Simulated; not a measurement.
# Ag2Cd4As2Se8, a composed functional: a self-consistent calculation at fixed positions

Program: an electronic-structure code (development build), plane waves with its own PAW datasets. The cell is a slab in vacuum. It was generated, and needn't be a real material.

## Input

Lengths are in Å, energies in eV and positions fractional. Keys for the starting density, mixing and convergence are left out.

```yaml
crystal:
  lattice:
    - [6.683635, 0.0, 0.0]
    - [0.009659, 8.243689, 0.0]
    - [0.0, 0.0, 18.107312]
  atoms:
    - { symbol: Ag, position: [0.510219, 0.994446, 0.138091] }
    - { symbol: Ag, position: [0.034116, 0.507091, 0.25397] }
    - { symbol: Cd, position: [0.500944, 0.254777, 0.333798] }
    - { symbol: Cd, position: [0.026499, 0.272718, 0.079997] }
    - { symbol: Cd, position: [0.52439, 0.723025, 0.319315] }
    - { symbol: Cd, position: [0.999681, 0.77029, 0.076154] }
    - { symbol: As, position: [0.543886, 0.514147, 0.114047] }
    - { symbol: As, position: [0.013138, 0.037409, 0.267989] }
    - { symbol: Se, position: [0.386671, 0.262236, 0.07798] }
    - { symbol: Se, position: [0.894621, 0.257729, 0.303531] }
    - { symbol: Se, position: [0.416661, 0.719552, 0.053353] }
    - { symbol: Se, position: [0.882803, 0.786968, 0.33161] }
    - { symbol: Se, position: [0.347138, 0.006892, 0.247732] }
    - { symbol: Se, position: [0.855714, 0.494381, 0.121712] }
    - { symbol: Se, position: [0.415106, 0.499465, 0.25224] }
    - { symbol: Se, position: [0.904777, 0.984615, 0.127457] }
kpoints:
  mp_grid: { grid: [3, 3, 1], shift: [0.5, 0.0, 0.0] }
magnetization:
  spin_polarized: false
scf:
  occupations: { method: fermi_dirac }
  lower_state_search: "off"
hamiltonian:
  pseudopotentials: { kind: paw }
  xc: { exchange: r2scan, correlation: pbe }
basis:
  ecutwfc: 500
```

## Result

- Free energy: -101822.7464 eV per cell, -6363.9216 eV per atom (its zero depends on the PAW datasets)
- Energy extrapolated to zero smearing: -101822.7072 eV per cell
- Valence electrons: 276
- k-points at the start of the run: 5
- Spin: not polarised

Electrons near each atom are the smooth valence density's integral over a sphere (radii in Å: Ag 1.40, Cd 1.40, As 1.40, Se 1.40). The spheres may overlap, only waves up to 11 Å⁻¹ are summed, and the values aren't ionic charges.

| Atom | Electrons |
|---|---|
| Ag 1 | 18.20 |
| Ag 2 | 18.09 |
| Cd 3 | 18.64 |
| Cd 4 | 18.92 |
| Cd 5 | 18.81 |
| Cd 6 | 19.04 |
| As 7 | 14.58 |
| As 8 | 14.45 |
| Se 9 | 15.20 |
| Se 10 | 15.46 |
| Se 11 | 15.20 |
| Se 12 | 15.07 |
| Se 13 | 15.38 |
| Se 14 | 15.63 |
| Se 15 | 15.27 |
| Se 16 | 15.54 |

Long-wave Fourier components of the smooth valence density, as its integral over the cell times exp(-iG·r), in electrons:

| h k l | d, Å | Re | Im |
|---|---|---|---|
| 0 0 1 | 18.107 | 76.0 | -206 |
| 0 0 2 | 9.054 | -63.1 | -58.3 |
| 0 1 0 | 8.244 | -5.61 | -1.13 |
| 0 1 1 | 7.503 | -8.22 | 4.73 |
| 0 1 -1 | 7.503 | 0.87 | 0.41 |
| 1 0 0 | 6.684 | -1.28 | 2.14 |
| 1 0 1 | 6.270 | 13.3 | -7.96 |
| 1 0 -1 | 6.270 | 4.83 | -10.8 |
| 0 1 2 | 6.095 | -4.36 | 8.24 |
| 0 1 -2 | 6.095 | -1.61 | 8.23 |
| 0 0 3 | 6.036 | 37.9 | -31.2 |
| 1 0 2 | 5.377 | -4.66 | -14.4 |
| 1 0 -2 | 5.377 | 7.94 | 10.6 |
| 1 1 0 | 5.195 | -2.20 | -7.56 |

This state isn't known to be the ground state.
